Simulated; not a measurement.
# OH2, r2SCAN: a self-consistent calculation at fixed positions

Program: an electronic-structure code (development build), plane waves with its own PAW datasets. The system is an isolated atom, molecule or cluster in a periodic box.

## Input

Lengths are in Å, energies in eV and positions fractional. Keys for the starting density, mixing and convergence are left out.

```yaml
crystal:
  lattice:
    - [12.157592, 0.0, 0.0]
    - [0.0, 12.573576, 0.0]
    - [0.0, 0.0, 12.763922]
  atoms:
    - { symbol: O, position: [0.522392605, 0.46919364, 0.515646858] }
    - { symbol: H, position: [0.5105953, 0.538193736, 0.545080587] }
    - { symbol: H, position: [0.477607395, 0.461806264, 0.454919413] }
kpoints:
  mp_grid: { grid: [1, 1, 1], shift: [0.0, 0.0, 0.0] }
magnetization:
  spin_polarized: false
scf:
  occupations: { method: fermi_dirac }
  lower_state_search: "off"
hamiltonian:
  pseudopotentials: { kind: paw }
  xc: r2scan
basis:
  ecutwfc: 500
```

## Result

- Free energy: -600.3560 eV per cell, -200.1187 eV per atom (its zero depends on the PAW datasets)
- Energy extrapolated to zero smearing: -600.3560 eV per cell
- Valence electrons: 8
- k-points at the start of the run: 1
- Spin: not polarised

Electrons near each atom are the smooth valence density's integral over a sphere (radii in Å: O 0.95, H 0.66). The spheres may overlap, only waves up to 11 Å⁻¹ are summed, and the values aren't ionic charges.

| Atom | Electrons |
|---|---|
| O 1 | 6.01 |
| H 2 | 1.08 |
| H 3 | 1.09 |

Long-wave Fourier components of the smooth valence density, as its integral over the cell times exp(-iG·r), in electrons:

| h k l | d, Å | Re | Im |
|---|---|---|---|
| 0 0 1 | 12.764 | -7.75 | 0.64 |
| 0 1 0 | 12.574 | -7.67 | -1.25 |
| 1 0 0 | 12.158 | -7.73 | 0.86 |
| 0 1 1 | 8.957 | 7.49 | 0.61 |
| 0 1 -1 | 8.957 | 7.37 | 1.83 |
| 1 0 1 | 8.803 | 7.38 | -1.46 |
| 1 0 -1 | 8.803 | 7.59 | -0.22 |
| 1 1 0 | 8.740 | 7.55 | 0.38 |
| 1 -1 0 | 8.740 | 7.27 | -2.04 |
| 1 1 1 | 7.211 | -7.27 | 0.24 |
| 1 1 -1 | 7.211 | -7.36 | -0.98 |
| 1 -1 1 | 7.211 | -6.89 | 2.56 |
| 1 -1 -1 | 7.211 | -7.20 | 1.41 |
| 0 0 2 | 6.382 | 7.05 | -1.19 |

This state isn't known to be the ground state.
